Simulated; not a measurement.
# Cl4Bi2Ag2, r2SCAN: a self-consistent calculation at fixed positions

Program: an electronic-structure code (development build), plane waves with its own PAW datasets. The cell is a known structure type with other elements put in, at an estimated volume. It was generated, and needn't be a real material.

## Input

Lengths are in Å, energies in eV and positions fractional. Keys for the starting density, mixing and convergence are left out.

```yaml
crystal:
  lattice:
    - [-3.77607, 3.77607, 3.468189]
    - [3.77607, -3.77607, 3.468189]
    - [3.77607, 3.77607, -3.468189]
  atoms:
    - { symbol: Cl, position: [0.682, 0.182, 0.864] }
    - { symbol: Cl, position: [0.182, 0.318, 0.5] }
    - { symbol: Cl, position: [0.318, 0.818, 0.136] }
    - { symbol: Cl, position: [0.818, 0.682, 0.5] }
    - { symbol: Bi, position: [0.25, 0.25, 0.0] }
    - { symbol: Bi, position: [0.75, 0.75, 0.0] }
    - { symbol: Ag, position: [0.25, 0.75, 0.5] }
    - { symbol: Ag, position: [0.75, 0.25, 0.5] }
kpoints:
  mp_grid: { grid: [4, 4, 4], shift: [0.5, 0.5, 0.5] }
magnetization:
  spin_polarized: false
scf:
  occupations: { method: fermi_dirac }
  lower_state_search: "off"
hamiltonian:
  pseudopotentials: { kind: paw }
  xc: r2scan
basis:
  ecutwfc: 500
```

## Result

- Free energy: -44366.5029 eV per cell, -5545.8129 eV per atom (its zero depends on the PAW datasets)
- Energy extrapolated to zero smearing: -44366.4305 eV per cell
- Valence electrons: 96
- k-points at the start of the run: 11
- Spin: not polarised

Electrons near each atom are the smooth valence density's integral over a sphere (radii in Å: Cl 1.28, Bi 1.40, Ag 1.40). The spheres may overlap, only waves up to 11 Å⁻¹ are summed, and the values aren't ionic charges.

| Atom | Electrons |
|---|---|
| Cl 1 | 6.19 |
| Cl 2 | 6.19 |
| Cl 3 | 6.19 |
| Cl 4 | 6.19 |
| Bi 5 | 12.58 |
| Bi 6 | 12.58 |
| Ag 7 | 17.93 |
| Ag 8 | 17.93 |

Long-wave Fourier components of the smooth valence density, as its integral over the cell times exp(-iG·r), in electrons:

| h k l | d, Å | Re | Im |
|---|---|---|---|
| 1 -1 0 | 5.340 | -13.2 | 0.00 |
| 0 0 1 | 5.340 | -13.2 | 0.00 |
| 1 -1 -1 | 3.776 | 36.4 | 0.00 |
| 1 -1 1 | 3.776 | 36.4 | 0.00 |
| 1 1 -1 | 3.468 | -28.7 | 0.00 |
| 1 0 -2 | 3.037 | 9.74 | 0.00 |
| 1 -2 0 | 3.037 | -9.74 | 0.00 |
| 2 -1 0 | 3.037 | 9.74 | 0.00 |
| 2 -1 -1 | 3.037 | -9.74 | 0.00 |
| 0 1 1 | 3.037 | 9.74 | 0.00 |
| 0 1 -2 | 3.037 | -9.74 | 0.00 |
| 1 0 1 | 3.037 | -9.74 | 0.00 |
| 1 -2 1 | 3.037 | 9.74 | 0.00 |
| 2 0 -1 | 2.909 | 7.51 | 0.00 |

This state isn't known to be the ground state.
